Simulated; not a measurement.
# O4I2Bi2Ba2, a composed functional: a self-consistent calculation at fixed positions

Program: an electronic-structure code (development build), plane waves with its own PAW datasets. The cell is strained, with displaced atoms. It was generated, and needn't be a real material.

## Input

Lengths are in Å, energies in eV and positions fractional. Keys for the starting density, mixing and convergence are left out.

```yaml
crystal:
  lattice:
    - [6.290499, -0.039005, 0.038526]
    - [3.190458, -6.971968, 0.08017]
    - [-0.037074, 0.050569, -5.860303]
  atoms:
    - { symbol: O, position: [0.255412, 0.995896, 0.007417] }
    - { symbol: O, position: [0.734169, 0.029632, 0.498993] }
    - { symbol: O, position: [0.731406, 0.009301, 0.99268] }
    - { symbol: O, position: [0.248715, 0.015066, 0.499785] }
    - { symbol: I, position: [0.767327, 0.487144, 0.749779] }
    - { symbol: I, position: [0.239769, 0.500926, 0.270949] }
    - { symbol: Bi, position: [0.063988, 0.861027, 0.768232] }
    - { symbol: Bi, position: [0.940028, 0.123956, 0.261203] }
    - { symbol: Ba, position: [0.407573, 0.215404, 0.709831] }
    - { symbol: Ba, position: [0.577027, 0.816506, 0.249525] }
kpoints:
  mp_grid: { grid: [3, 3, 3], shift: [0.0, 0.0, 0.5] }
magnetization:
  spin_polarized: false
scf:
  occupations: { method: cold, width: 0.0471 }
  lower_state_search: "off"
hamiltonian:
  pseudopotentials: { kind: paw }
  xc: { exchange: rpbe, correlation: lyp }
basis:
  ecutwfc: 420
```

## Result

- Free energy: -54023.3824 eV per cell, -5402.3382 eV per atom (its zero depends on the PAW datasets)
- Energy extrapolated to zero smearing: -54023.3824 eV per cell
- Valence electrons: 108
- k-points at the start of the run: 14
- Spin: not polarised

Electrons near each atom are the smooth valence density's integral over a sphere (radii in Å: O 0.95, I 1.40, Bi 1.40, Ba 1.40). The spheres may overlap, only waves up to 11 Å⁻¹ are summed, and the values aren't ionic charges.

| Atom | Electrons |
|---|---|
| O 1 | 5.62 |
| O 2 | 5.66 |
| O 3 | 5.60 |
| O 4 | 5.65 |
| I 5 | 15.17 |
| I 6 | 15.18 |
| Bi 7 | 12.55 |
| Bi 8 | 12.67 |
| Ba 9 | 7.50 |
| Ba 10 | 7.47 |

Long-wave Fourier components of the smooth valence density, as the integral over the cell of the density times exp(-iG·r), in electrons:

| h k l | d, Å | Re | Im |
|---|---|---|---|
| 0 1 0 | 6.951 | 14.8 | -2.68 |
| 0 0 1 | 5.859 | -3.20 | -0.19 |
| 1 1 0 | 5.758 | 9.42 | 1.23 |
| 1 0 0 | 5.704 | 11.1 | -0.94 |
| 0 1 -1 | 4.519 | 5.29 | 6.30 |
| 0 1 1 | 4.442 | -1.71 | 2.16 |
| 1 1 -1 | 4.145 | -8.15 | -2.31 |
| 1 0 -1 | 4.095 | 13.6 | 0.91 |
| 1 0 1 | 4.079 | -11.4 | 2.49 |
| 1 1 1 | 4.069 | 10.3 | -1.31 |
| 1 2 0 | 3.753 | 10.0 | -0.28 |
| 1 -1 0 | 3.709 | 3.33 | -0.09 |
| 0 2 0 | 3.476 | 33.4 | -0.08 |
| 1 2 -1 | 3.192 | 43.6 | 3.51 |

This state isn't known to be the ground state.
